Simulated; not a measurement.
# IPRh3, a composed functional: a self-consistent calculation at fixed positions

Program: an electronic-structure code (development build), plane waves with its own PAW datasets. The cell is a known structure type with other elements put in, then strained and with its atoms displaced. It was generated, and needn't be a real material.

## Input

Lengths are in Å, energies in eV and positions fractional. Keys for the starting density, mixing and convergence are left out.

```yaml
crystal:
  lattice:
    - [4.728031, -0.002411, 0.000856]
    - [-0.002411, 4.727756, -0.001174]
    - [0.000856, -0.001174, 4.724714]
  atoms:
    - { symbol: I, position: [0.495311, 0.500415, 0.521991] }
    - { symbol: P, position: [0.997192, 0.983482, 0.993287] }
    - { symbol: Rh, position: [0.998774, 0.496676, 0.500788] }
    - { symbol: Rh, position: [0.519661, 0.996609, 0.507142] }
    - { symbol: Rh, position: [0.502429, 0.496067, 0.99486] }
kpoints:
  mp_grid: { grid: [4, 4, 4], shift: [0.0, 0.0, 0.0] }
magnetization:
  spin_polarized: false
scf:
  occupations: { method: fermi_dirac }
  lower_state_search: "off"
hamiltonian:
  pseudopotentials: { kind: paw }
  xc: { exchange: r2scan, correlation: pbe }
basis:
  ecutwfc: 500
```

## Result

- Free energy: -27523.1834 eV per cell, -5504.6367 eV per atom (its zero depends on the PAW datasets)
- Energy extrapolated to zero smearing: -27523.1060 eV per cell
- Valence electrons: 73
- k-points at the start of the run: 36
- Spin: not polarised

Electrons near each atom are the smooth valence density's integral over a sphere (radii in Å: I 1.40, P 1.39, Rh 1.40). The spheres may overlap, only waves up to 11 Å⁻¹ are summed, and the values aren't ionic charges.

| Atom | Electrons |
|---|---|
| I 1 | 16.08 |
| P 2 | 3.76 |
| Rh 3 | 16.35 |
| Rh 4 | 16.36 |
| Rh 5 | 16.41 |

Long-wave Fourier components of the smooth valence density, as its integral over the cell times exp(-iG·r), in electrons:

| h k l | d, Å | Re | Im |
|---|---|---|---|
| 1 0 0 | 4.728 | -23.9 | 1.70 |
| 0 1 0 | 4.728 | -24.0 | 0.04 |
| 0 0 1 | 4.725 | -23.8 | 3.15 |
| 1 -1 0 | 3.345 | 1.35 | 1.56 |
| 0 1 -1 | 3.343 | 1.15 | 1.25 |
| 1 0 1 | 3.343 | 1.00 | -3.29 |
| 1 0 -1 | 3.341 | 1.06 | 1.30 |
| 1 1 0 | 3.341 | 1.29 | 1.51 |
| 0 1 1 | 3.341 | 1.13 | -1.48 |
| 1 -1 1 | 2.731 | 21.6 | -1.18 |
| 1 -1 -1 | 2.729 | 21.7 | -3.54 |
| 1 1 -1 | 2.728 | 21.7 | -1.92 |
| 1 1 1 | 2.728 | 21.6 | 0.44 |
| 2 0 0 | 2.364 | 33.8 | -1.72 |

This state isn't known to be the ground state.
